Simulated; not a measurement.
# O6Ru6, r2SCAN: a self-consistent calculation at fixed positions

Program: an electronic-structure code (development build), plane waves with its own PAW datasets. The system is an isolated atom, molecule or cluster in a periodic box.

## Input

Lengths are in Å, energies in eV and positions fractional. Keys for the starting density, mixing and convergence are left out.

```yaml
crystal:
  lattice:
    - [13.46359, 0.0, 0.0]
    - [0.0, 13.46359, 0.0]
    - [0.0, 0.0, 13.46359]
  atoms:
    - { symbol: O, position: [0.5, 0.5, 0.5] }
    - { symbol: Ru, position: [0.636882882, 0.493071879, 0.5] }
    - { symbol: O, position: [0.642481364, 0.578378746, 0.610688245] }
    - { symbol: Ru, position: [0.414693132, 0.505598482, 0.389311755] }
    - { symbol: Ru, position: [0.414693132, 0.505598482, 0.610688245] }
    - { symbol: O, position: [0.421621254, 0.642481364, 0.389311755] }
    - { symbol: O, position: [0.642481364, 0.578378746, 0.389311755] }
    - { symbol: O, position: [0.421621254, 0.642481364, 0.610688245] }
    - { symbol: Ru, position: [0.636882882, 0.493071879, 0.72137649] }
    - { symbol: O, position: [0.5, 0.5, 0.27862351] }
    - { symbol: Ru, position: [0.649409485, 0.715261628, 0.389311755] }
    - { symbol: Ru, position: [0.636882882, 0.493071879, 0.27862351] }
kpoints:
  mp_grid: { grid: [1, 1, 1], shift: [0.0, 0.0, 0.0] }
magnetization:
  spin_polarized: false
scf:
  occupations: { method: methfessel_paxton, width: 0.0191 }
  lower_state_search: "off"
hamiltonian:
  pseudopotentials: { kind: paw }
  xc: r2scan
basis:
  ecutwfc: 500
```

## Result

- Free energy: -38722.2619 eV per cell, -3226.8552 eV per atom (its zero depends on the PAW datasets)
- Energy extrapolated to zero smearing: -38722.2619 eV per cell
- Valence electrons: 132
- k-points at the start of the run: 1
- Spin: not polarised

Electrons near each atom are the smooth valence density's integral over a sphere (radii in Å: O 0.95, Ru 1.40). The spheres may overlap, only waves up to 11 Å⁻¹ are summed, and the values aren't ionic charges.

| Atom | Electrons |
|---|---|
| O 1 | 5.84 |
| Ru 2 | 15.65 |
| O 3 | 5.64 |
| Ru 4 | 15.56 |
| Ru 5 | 15.23 |
| O 6 | 5.48 |
| O 7 | 5.83 |
| O 8 | 5.47 |
| Ru 9 | 14.91 |
| O 10 | 5.69 |
| Ru 11 | 14.97 |
| Ru 12 | 15.35 |

Long-wave Fourier components of the smooth valence density, as its integral over the cell times exp(-iG·r), in electrons:

| h k l | d, Å | Re | Im |
|---|---|---|---|
| 0 0 1 | 13.464 | -82.1 | -15.7 |
| 0 1 0 | 13.464 | -110 | 29.4 |
| 1 0 0 | 13.464 | -96.0 | 35.3 |
| 0 1 1 | 9.520 | 75.9 | -14.7 |
| 0 1 -1 | 9.520 | 57.2 | -30.4 |
| 1 0 1 | 9.520 | 68.2 | -4.35 |
| 1 0 -1 | 9.520 | 52.9 | -27.1 |
| 1 1 0 | 9.520 | 72.3 | -46.1 |
| 1 -1 0 | 9.520 | 91.5 | -5.99 |
| 1 1 1 | 7.773 | -49.8 | 25.0 |
| 1 1 -1 | 7.773 | -35.8 | 24.1 |
| 1 -1 1 | 7.773 | -54.1 | -20.5 |
| 1 -1 -1 | 7.773 | -61.5 | 8.01 |
| 0 0 2 | 6.732 | -0.39 | 15.6 |

This state isn't known to be the ground state.
